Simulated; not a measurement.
# LuNaSe2, HSE06 with spin-orbit coupling: a self-consistent calculation at fixed positions

Program: an electronic-structure code (development build), plane waves with its own PAW datasets. The cell is a known structure type with other elements put in, at an estimated volume. It was generated, and needn't be a real material.

## Input

Lengths are in Å, energies in eV and positions fractional. Keys for the starting density, mixing and convergence are left out.

```yaml
crystal:
  lattice:
    - [4.052401, 0.0, 0.0]
    - [-2.026201, 3.509484, 0.0]
    - [0.0, -2.339653, 6.891311]
  atoms:
    - { symbol: Lu, position: [0.5, 0.0, 0.5] }
    - { symbol: Na, position: [0.0, 0.0, 0.0] }
    - { symbol: Se, position: [0.24146, 0.48292, 0.72438] }
    - { symbol: Se, position: [0.75854, 0.51708, 0.27562] }
kpoints:
  mp_grid: { grid: [3, 3, 2], shift: [0, 0, 0] }
magnetization:
  noncollinear: true
  spin_orbit: true
scf:
  occupations: { method: fermi_dirac, width: 0.05 }
hamiltonian:
  pseudopotentials: { kind: paw_fr }
  xc: hse06
basis:
  ecutwfc: 420
```

## Result

The hybrid ran on the mesh above. Its free energy and density were then corrected to a 5×5×3 mesh, by adding the change that a PBE run showed between the two meshes.

- Free energy: -27166.9648 eV per cell, -6791.7412 eV per atom (its zero depends on the PAW datasets)
- Valence electrons: 66
- k-points at the start of the run: 8
- Spin: spinor wavefunctions, with every site's spin moment under 0.01 μB

Electrons near each atom are the smooth valence density's integral over a sphere (radii in Å: Lu 1.40, Na 1.40, Se 1.40). The spheres may overlap, only waves up to 11 Å⁻¹ are summed, and the values aren't ionic charges.

| Atom | Electrons |
|---|---|
| Lu 1 | 22.75 |
| Na 2 | 8.24 |
| Se 3 | 15.18 |
| Se 4 | 15.18 |

Long-wave Fourier components of the smooth valence density, as its integral over the cell times exp(-iG·r), in electrons:

| h k l | d, Å | Re | Im |
|---|---|---|---|
| 0 0 1 | 6.891 | -19.2 | 0.00 |
| 1 0 0 | 3.460 | -10.2 | 0.00 |
| 1 -1 0 | 3.460 | -10.2 | 0.00 |
| 0 1 -1 | 3.460 | -10.2 | 0.00 |
| 0 0 2 | 3.446 | 2.85 | 0.00 |
| 1 0 -1 | 3.323 | 1.79 | 0.00 |
| 1 -1 1 | 3.323 | 1.79 | 0.00 |
| 0 1 0 | 3.323 | 1.80 | 0.00 |
| 1 -1 -1 | 2.903 | 44.3 | 0.00 |
| 0 1 -2 | 2.903 | 44.3 | 0.00 |
| 1 0 1 | 2.903 | 44.3 | 0.00 |
| 0 1 1 | 2.676 | -4.28 | 0.00 |
| 1 0 -2 | 2.676 | -4.27 | 0.00 |
| 1 -1 2 | 2.676 | -4.27 | 0.00 |

This state isn't known to be the ground state.
